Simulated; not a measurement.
# Cs4, r2SCAN: a self-consistent calculation at fixed positions

Program: an electronic-structure code (development build), plane waves with its own PAW datasets. The cell is a known structure type with other elements put in, then strained and with its atoms displaced. It was generated, and needn't be a real material.

## Input

Lengths are in Å, energies in eV and positions fractional. Keys for the starting density, mixing and convergence are left out.

```yaml
crystal:
  lattice:
    - [2.088454, 3.486746, 0.03033]
    - [-2.038576, 3.457949, 0.007942]
    - [0.072503, 0.071556, 13.202588]
  atoms:
    - { symbol: Cs, position: [0.980379, 0.984907, 0.000906] }
    - { symbol: Cs, position: [0.991959, 0.99231, 0.499987] }
    - { symbol: Cs, position: [0.337058, 0.343034, 0.753856] }
    - { symbol: Cs, position: [0.655531, 0.658963, 0.253198] }
kpoints:
  mp_grid: { grid: [5, 5, 2], shift: [0.0, 0.5, 0.0] }
magnetization:
  spin_polarized: false
scf:
  occupations: { method: gaussian, width: 0.1002 }
  lower_state_search: "off"
hamiltonian:
  pseudopotentials: { kind: paw }
  xc: r2scan
basis:
  ecutwfc: 500
```

## Result

- Free energy: -22740.6784 eV per cell, -5685.1696 eV per atom (its zero depends on the PAW datasets)
- Energy extrapolated to zero smearing: -22740.6591 eV per cell
- Valence electrons: 36
- k-points at the start of the run: 26
- Spin: not polarised

Electrons near each atom are the smooth valence density's integral over a sphere (radii in Å: Cs 1.40). The spheres may overlap, only waves up to 11 Å⁻¹ are summed, and the values aren't ionic charges.

| Atom | Electrons |
|---|---|
| Cs 1 | 6.71 |
| Cs 2 | 6.71 |
| Cs 3 | 6.71 |
| Cs 4 | 6.71 |

Long-wave Fourier components of the smooth valence density, as its integral over the cell times exp(-iG·r), in electrons:

| h k l | d, Å | Re | Im |
|---|---|---|---|
| 0 0 1 | 13.201 | 0.03 | -0.05 |
| 0 0 2 | 6.601 | 0.03 | 0.52 |
| 0 0 3 | 4.401 | -0.06 | -0.09 |
| 1 0 0 | 3.570 | 3.47 | 0.57 |
| 0 1 0 | 3.526 | 3.43 | 0.58 |
| 1 1 0 | 3.472 | 4.22 | 1.13 |
| 1 0 1 | 3.459 | 6.15 | 0.25 |
| 1 0 -1 | 3.433 | -6.15 | 0.01 |
| 0 1 -1 | 3.409 | -6.04 | 0.10 |
| 0 1 1 | 3.403 | 5.98 | -0.04 |
| 1 1 1 | 3.367 | -6.53 | 0.46 |
| 1 1 -1 | 3.349 | 6.33 | 0.68 |
| 0 0 4 | 3.300 | 13.7 | -0.69 |
| 1 0 2 | 3.160 | 10.0 | 0.45 |

This state isn't known to be the ground state.
